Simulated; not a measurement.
# Br8Au2Cs2, r2SCAN: a self-consistent calculation at fixed positions

Program: an electronic-structure code (development build), plane waves with its own PAW datasets. The cell is a slab in vacuum. It was generated, and needn't be a real material.

## Input

Lengths are in Å, energies in eV and positions fractional. Keys for the starting density, mixing and convergence are left out.

```yaml
crystal:
  lattice:
    - [9.063991, 0.0, 0.0]
    - [0.02448, 6.369026, 0.0]
    - [0.0, 0.0, 23.55341619]
  atoms:
    - { symbol: Br, position: [0.23808, 0.002301, 0.52172072] }
    - { symbol: Br, position: [0.50425, 0.497987, 0.51242629] }
    - { symbol: Br, position: [0.920286, 0.030269, 0.36088183] }
    - { symbol: Br, position: [0.638021, 0.520135, 0.37399334] }
    - { symbol: Br, position: [0.190767, 0.282651, 0.3987731] }
    - { symbol: Br, position: [0.531428, 0.811024, 0.63911817] }
    - { symbol: Br, position: [0.903857, 0.751156, 0.47436142] }
    - { symbol: Br, position: [0.816452, 0.295715, 0.55305255] }
    - { symbol: Au, position: [0.078144, 0.034299, 0.44138403] }
    - { symbol: Au, position: [0.659556, 0.546497, 0.59186186] }
    - { symbol: Cs, position: [0.144261, 0.516762, 0.58792046] }
    - { symbol: Cs, position: [0.555607, 0.019179, 0.44092281] }
kpoints:
  mp_grid: { grid: [2, 3, 1], shift: [0.0, 0.0, 0.0] }
magnetization:
  spin_polarized: false
scf:
  occupations: { method: fermi_dirac }
  lower_state_search: "off"
hamiltonian:
  pseudopotentials: { kind: paw }
  xc: r2scan
efield:
  axis: 3
  dipole_correction: true
  amplitude: 0.125
basis:
  ecutwfc: 500
```

## Result

- Free energy: -60048.4282 eV per cell, -5004.0357 eV per atom (its zero depends on the PAW datasets)
- Energy extrapolated to zero smearing: -60048.3093 eV per cell
- Valence electrons: 112
- k-points at the start of the run: 4
- Spin: not polarised

Electrons near each atom are the smooth valence density's integral over a sphere (radii in Å: Br 1.40, Au 1.40, Cs 1.40). The spheres may overlap, only waves up to 11 Å⁻¹ are summed, and the values aren't ionic charges.

| Atom | Electrons |
|---|---|
| Br 1 | 6.18 |
| Br 2 | 6.12 |
| Br 3 | 6.10 |
| Br 4 | 5.93 |
| Br 5 | 6.44 |
| Br 6 | 6.18 |
| Br 7 | 6.07 |
| Br 8 | 6.21 |
| Au 9 | 18.23 |
| Au 10 | 18.04 |
| Cs 11 | 6.68 |
| Cs 12 | 6.69 |

Long-wave Fourier components of the smooth valence density, as the integral over the cell of the density times exp(-iG·r), in electrons:

| h k l | d, Å | Re | Im |
|---|---|---|---|
| 0 0 1 | 23.553 | -95.3 | -1.65 |
| 0 0 2 | 11.777 | 54.7 | 2.05 |
| 1 0 0 | 9.064 | 2.92 | 9.95 |
| 1 0 1 | 8.459 | -10.4 | -20.3 |
| 1 0 -1 | 8.459 | 2.15 | 7.20 |
| 0 0 3 | 7.851 | -11.0 | -1.47 |
| 1 0 2 | 7.183 | 18.4 | 19.0 |
| 1 0 -2 | 7.183 | -5.30 | -21.7 |
| 0 1 0 | 6.369 | -0.47 | 0.65 |
| 0 1 1 | 6.148 | -10.3 | -17.9 |
| 0 1 -1 | 6.148 | 8.73 | 18.6 |
| 1 0 3 | 5.934 | -23.1 | -9.68 |
| 1 0 -3 | 5.934 | 7.50 | 26.6 |
| 0 0 4 | 5.888 | -17.6 | 1.58 |

This state isn't known to be the ground state.
